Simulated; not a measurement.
# Pb2Tl4Hf2S8, a composed functional: a self-consistent calculation at fixed positions

Program: an electronic-structure code (development build), plane waves with its own PAW datasets. The cell is a known structure type with other elements put in, at an estimated volume. It was generated, and needn't be a real material.

## Input

Lengths are in Å, energies in eV and positions fractional. Keys for the starting density, mixing and convergence are left out.

```yaml
crystal:
  lattice:
    - [0.0, 8.203999, 0.0]
    - [7.721753, -4.102, 0.0]
    - [2.211942, 0.0, -6.380159]
  atoms:
    - { symbol: Pb, position: [0.62245, 0.0, 0.75] }
    - { symbol: Pb, position: [0.37755, 0.0, 0.25] }
    - { symbol: Tl, position: [0.62211, 0.4962, 0.77141] }
    - { symbol: Tl, position: [0.12591, 0.5038, 0.72859] }
    - { symbol: Tl, position: [0.37789, 0.5038, 0.22859] }
    - { symbol: Tl, position: [0.87409, 0.4962, 0.27141] }
    - { symbol: Hf, position: [0.12311, 0.0, 0.75] }
    - { symbol: Hf, position: [0.87689, 0.0, 0.25] }
    - { symbol: S, position: [0.20173, 0.19744, 0.99644] }
    - { symbol: S, position: [0.00429, 0.80256, 0.50356] }
    - { symbol: S, position: [0.79827, 0.80256, 0.00356] }
    - { symbol: S, position: [0.99571, 0.19744, 0.49644] }
    - { symbol: S, position: [0.45103, 0.21746, 0.5331] }
    - { symbol: S, position: [0.23357, 0.78254, 0.9669] }
    - { symbol: S, position: [0.54897, 0.78254, 0.4669] }
    - { symbol: S, position: [0.76643, 0.21746, 0.0331] }
kpoints:
  mp_grid: { grid: [3, 3, 3], shift: [0.0, 0.5, 0.0] }
magnetization:
  spin_polarized: false
scf:
  occupations: { method: fermi_dirac }
  lower_state_search: "off"
hamiltonian:
  pseudopotentials: { kind: paw }
  xc: { exchange: { b88: 0.15, pbe: 0.85 }, correlation: vwn5 }
basis:
  ecutwfc: 420
```

## Result

- Free energy: -109205.9149 eV per cell, -6825.3697 eV per atom (its zero depends on the PAW datasets)
- Energy extrapolated to zero smearing: -109205.9147 eV per cell
- Valence electrons: 180
- k-points at the start of the run: 10
- Spin: not polarised

Electrons near each atom are the smooth valence density's integral over a sphere (radii in Å: Pb 1.40, Tl 1.40, Hf 1.40, S 1.32). The spheres may overlap, only waves up to 11 Å⁻¹ are summed, and the values aren't ionic charges.

| Atom | Electrons |
|---|---|
| Pb 1 | 11.89 |
| Pb 2 | 11.89 |
| Tl 3 | 11.20 |
| Tl 4 | 11.20 |
| Tl 5 | 11.20 |
| Tl 6 | 11.20 |
| Hf 7 | 23.83 |
| Hf 8 | 23.83 |
| S 9 | 5.43 |
| S 10 | 5.43 |
| S 11 | 5.43 |
| S 12 | 5.43 |
| S 13 | 5.37 |
| S 14 | 5.37 |
| S 15 | 5.37 |
| S 16 | 5.37 |

Long-wave Fourier components of the smooth valence density, as its integral over the cell times exp(-iG·r), in electrons:

| h k l | d, Å | Re | Im |
|---|---|---|---|
| 0 1 0 | 7.296 | 37.7 | 0.00 |
| 1 0 0 | 7.151 | 20.8 | 0.00 |
| 1 -1 0 | 7.151 | 20.8 | 0.00 |
| 1 0 1 | 5.193 | 18.0 | 0.00 |
| 1 -1 -1 | 5.193 | -18.0 | 0.00 |
| 1 0 -1 | 4.421 | -18.9 | 0.00 |
| 1 -1 1 | 4.421 | 18.9 | 0.00 |
| 1 1 0 | 4.184 | 16.7 | 0.00 |
| 1 -2 0 | 4.184 | 16.7 | 0.00 |
| 2 -1 0 | 4.102 | -0.95 | 0.00 |
| 1 1 1 | 4.063 | 18.6 | 0.00 |
| 1 -2 -1 | 4.063 | -18.6 | 0.00 |
| 0 2 0 | 3.648 | 65.1 | 0.00 |
| 2 0 0 | 3.576 | 1.94 | 0.00 |

This state isn't known to be the ground state.
